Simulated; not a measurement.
# FeNbO3, HSE06: a self-consistent calculation at fixed positions

Program: an electronic-structure code (development build), plane waves with its own PAW datasets. The cell is a known structure type with other elements put in, at an estimated volume. It was generated, and needn't be a real material.

## Input

Lengths are in Å, energies in eV and positions fractional. Keys for the starting density, mixing and convergence are left out.

```yaml
crystal:
  lattice:
    - [3.601161, 0.0, 0.0]
    - [0.0, 3.601161, 0.0]
    - [0.0, 0.0, 3.601161]
  atoms:
    - { symbol: Fe, position: [0.0, 0.0, 0.0], spin: 4.0 }
    - { symbol: Nb, position: [0.5, 0.5, 0.5], spin: 1.0 }
    - { symbol: O, position: [0.0, 0.5, 0.5] }
    - { symbol: O, position: [0.5, 0.0, 0.5] }
    - { symbol: O, position: [0.5, 0.5, 0.0] }
kpoints:
  mp_grid: { grid: [3, 3, 3], shift: [0, 0, 0] }
magnetization:
  spin_polarized: true
scf:
  occupations: { method: fermi_dirac }
hamiltonian:
  pseudopotentials: { kind: paw }
  xc: hse06
basis:
  ecutwfc: 420
```

## Result

The hybrid ran on the mesh above. Its free energy and density were then corrected to a 5×5×5 mesh, by adding the change that a PBE run showed between the two meshes.

- Free energy: -10732.7032 eV per cell, -2146.5406 eV per atom (its zero depends on the PAW datasets)
- Valence electrons: 47
- Spin: collinear
- Total spin moment of the cell: about 2.9 μB

Electrons near each atom are the smooth valence density's integral over a sphere (radii in Å: Fe 1.40, Nb 1.40, O 0.95). The spheres may overlap, only waves up to 11 Å⁻¹ are summed, and the values aren't ionic charges. The spin moments are the program's own, from other spheres that don't overlap.

| Atom | Electrons | Spin moment, μB |
|---|---|---|
| Fe 1 | 15.01 | 3.13 |
| Nb 2 | 14.34 | -0.13 |
| O 3 | 6.08 | 0.04 |
| O 4 | 6.08 | 0.05 |
| O 5 | 6.08 | 0.05 |

Long-wave Fourier components of the smooth valence density, as its integral over the cell times exp(-iG·r), in electrons:

| h k l | d, Å | Re | Im |
|---|---|---|---|
| 0 0 1 | 3.601 | -0.44 | 0.00 |
| 0 1 0 | 3.601 | -0.44 | 0.00 |
| 1 0 0 | 3.601 | -0.48 | 0.00 |
| 0 1 1 | 2.546 | 11.9 | 0.00 |
| 0 1 -1 | 2.546 | 11.9 | 0.00 |
| 1 0 1 | 2.546 | 11.9 | 0.00 |
| 1 0 -1 | 2.546 | 11.9 | 0.00 |
| 1 1 0 | 2.546 | 11.9 | 0.00 |
| 1 -1 0 | 2.546 | 11.9 | 0.00 |
| 1 1 1 | 2.079 | 14.6 | 0.00 |
| 1 1 -1 | 2.079 | 14.6 | 0.00 |
| 1 -1 1 | 2.079 | 14.6 | 0.00 |
| 1 -1 -1 | 2.079 | 14.6 | 0.00 |
| 0 0 2 | 1.801 | 18.9 | 0.00 |

This state isn't known to be the ground state. A hybrid can settle in a wrong state on a partly filled d or f shell, so these values are doubtful.
